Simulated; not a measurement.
# Mo4, a composed functional: a self-consistent calculation at fixed positions

Program: an electronic-structure code (development build), plane waves with its own PAW datasets. The cell is a known structure type with other elements put in, at an estimated volume. It was generated, and needn't be a real material.

## Input

Lengths are in Å, energies in eV and positions fractional. Keys for the starting density, mixing and convergence are left out.

```yaml
crystal:
  lattice:
    - [2.1759626, 3.68295304, 0.0]
    - [2.1759626, -3.68295304, 0.0]
    - [0.0, 0.0, -4.34614312]
  atoms:
    - { symbol: Mo, position: [0.1525, 0.8475, 0.9215] }
    - { symbol: Mo, position: [0.3475, 0.6525, 0.4215] }
    - { symbol: Mo, position: [0.8475, 0.1525, 0.0785] }
    - { symbol: Mo, position: [0.6525, 0.3475, 0.5785] }
kpoints:
  mp_grid: { grid: [5, 5, 4], shift: [0.5, 0.5, 0.5] }
magnetization:
  spin_polarized: false
scf:
  occupations: { method: gaussian, width: 0.0448 }
  lower_state_search: "off"
hamiltonian:
  pseudopotentials: { kind: paw }
  xc: { exchange: rpw86, correlation: pbe }
basis:
  ecutwfc: 420
```

## Result

- Free energy: -19982.8616 eV per cell, -4995.7154 eV per atom (its zero depends on the PAW datasets)
- Energy extrapolated to zero smearing: -19982.8598 eV per cell
- Valence electrons: 56
- k-points at the start of the run: 18
- Spin: not polarised

Electrons near each atom are the smooth valence density's integral over a sphere (radii in Å: Mo 1.40). The spheres may overlap, only waves up to 11 Å⁻¹ are summed, and the values aren't ionic charges.

| Atom | Electrons |
|---|---|
| Mo 1 | 13.12 |
| Mo 2 | 13.12 |
| Mo 3 | 13.12 |
| Mo 4 | 13.12 |

Long-wave Fourier components of the smooth valence density, as its integral over the cell times exp(-iG·r), in electrons:

| h k l | d, Å | Re | Im |
|---|---|---|---|
| 1 -1 0 | 3.683 | -12.7 | 0.00 |
| 0 1 1 | 2.838 | 14.7 | 0.00 |
| 0 1 -1 | 2.838 | 14.7 | 0.00 |
| 1 0 1 | 2.838 | 14.7 | 0.00 |
| 1 0 -1 | 2.838 | 14.7 | 0.00 |
| 1 -1 1 | 2.810 | 12.9 | 0.00 |
| 1 -1 -1 | 2.810 | -12.9 | 0.00 |
| 1 1 0 | 2.176 | 20.3 | 0.00 |
| 0 0 2 | 2.173 | 11.3 | 0.00 |
| 1 -2 1 | 1.919 | -13.6 | 0.00 |
| 1 -2 -1 | 1.919 | -13.6 | 0.00 |
| 2 -1 1 | 1.919 | -13.6 | 0.00 |
| 2 -1 -1 | 1.919 | -13.6 | 0.00 |
| 0 1 2 | 1.880 | -10.5 | 0.00 |

This state isn't known to be the ground state.
